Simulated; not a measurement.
# PdMn3N, PBEsol with spin-orbit coupling: a self-consistent calculation at fixed positions

Program: an electronic-structure code (development build), plane waves with its own PAW datasets. The cell matches entry 1009045 of the Crystallography Open Database, at 1.004 times its volume per atom.

## Input

Lengths are in Å, energies in eV and positions fractional. Keys for the starting density, mixing and convergence are left out.

```yaml
crystal:
  lattice:
    - [3.984385, 0.0, 0.0]
    - [0.0, 3.984385, 0.0]
    - [0.0, 0.0, 3.984385]
  atoms:
    - { symbol: Pd, position: [0.0, 0.0, 0.0], spin: 1, spin_axis: [-0.73654, -0.62263, 0.26426] }
    - { symbol: Mn, position: [0.0, 0.5, 0.5], spin: 4.5, spin_axis: [-0.56844, 0.74761, 0.34344] }
    - { symbol: Mn, position: [0.5, 0.0, 0.5], spin: 4.5, spin_axis: [0.17714, -0.97716, -0.11738] }
    - { symbol: Mn, position: [0.5, 0.5, 0.0], spin: 4.5, spin_axis: [0.0774, 0.65806, 0.74897] }
    - { symbol: "N", position: [0.5, 0.5, 0.5] }
kpoints:
  mp_grid: { grid: [5, 5, 5], shift: [0.5, 0.5, 0.5] }
magnetization:
  noncollinear: true
  spin_orbit: true
scf:
  occupations: { method: fermi_dirac }
hamiltonian:
  pseudopotentials: { kind: paw_fr }
  xc: pbesol
basis:
  ecutwfc: 420
```

## Result

- Free energy: -18895.2693 eV per cell, -3779.0539 eV per atom (its zero depends on the PAW datasets)
- Energy extrapolated to zero smearing: -18895.2274 eV per cell
- Valence electrons: 68
- k-points at the start of the run: 63
- Spin: spinor wavefunctions
- Total spin moment of the cell: about (0.0, 0.0, 0.0) μB

Electrons near each atom are the smooth valence density's integral over a sphere (radii in Å: Pd 1.40, Mn 1.40, N 1.02). The spheres may overlap, only waves up to 11 Å⁻¹ are summed, and the values aren't ionic charges. The spin moments are the program's own, under a smooth weight round each atom that overlaps its neighbours', so an atom can show some of a neighbour's spin and they needn't add up to the total.

| Atom | Electrons | Spin moment (x, y, z), μB |
|---|---|---|
| Pd 1 | 17.33 | 0.00, 0.00, 0.00 |
| Mn 2 | 14.68 | 2.77, 0.89, 0.60 |
| Mn 3 | 14.68 | -0.76, -2.85, 0.34 |
| Mn 4 | 14.68 | -2.02, 1.98, -0.92 |
| N 5 | 5.09 | 0.00, 0.00, 0.00 |

Long-wave Fourier components of the smooth valence density, as its integral over the cell times exp(-iG·r), in electrons:

| h k l | d, Å | Re | Im |
|---|---|---|---|
| 0 0 1 | 3.984 | -1.95 | 0.00 |
| 0 1 0 | 3.984 | -1.95 | 0.00 |
| 1 0 0 | 3.984 | -1.95 | 0.00 |
| 0 1 1 | 2.817 | 4.25 | 0.00 |
| 0 1 -1 | 2.817 | 4.25 | 0.00 |
| 1 0 1 | 2.817 | 4.25 | 0.00 |
| 1 0 -1 | 2.817 | 4.25 | 0.00 |
| 1 1 0 | 2.817 | 4.25 | 0.00 |
| 1 -1 0 | 2.817 | 4.25 | 0.00 |
| 1 1 1 | 2.300 | 31.9 | 0.00 |
| 1 1 -1 | 2.300 | 31.9 | 0.00 |
| 1 -1 1 | 2.300 | 31.9 | 0.00 |
| 1 -1 -1 | 2.300 | 31.9 | 0.00 |
| 0 0 2 | 1.992 | 31.7 | 0.00 |

This state isn't known to be the ground state.
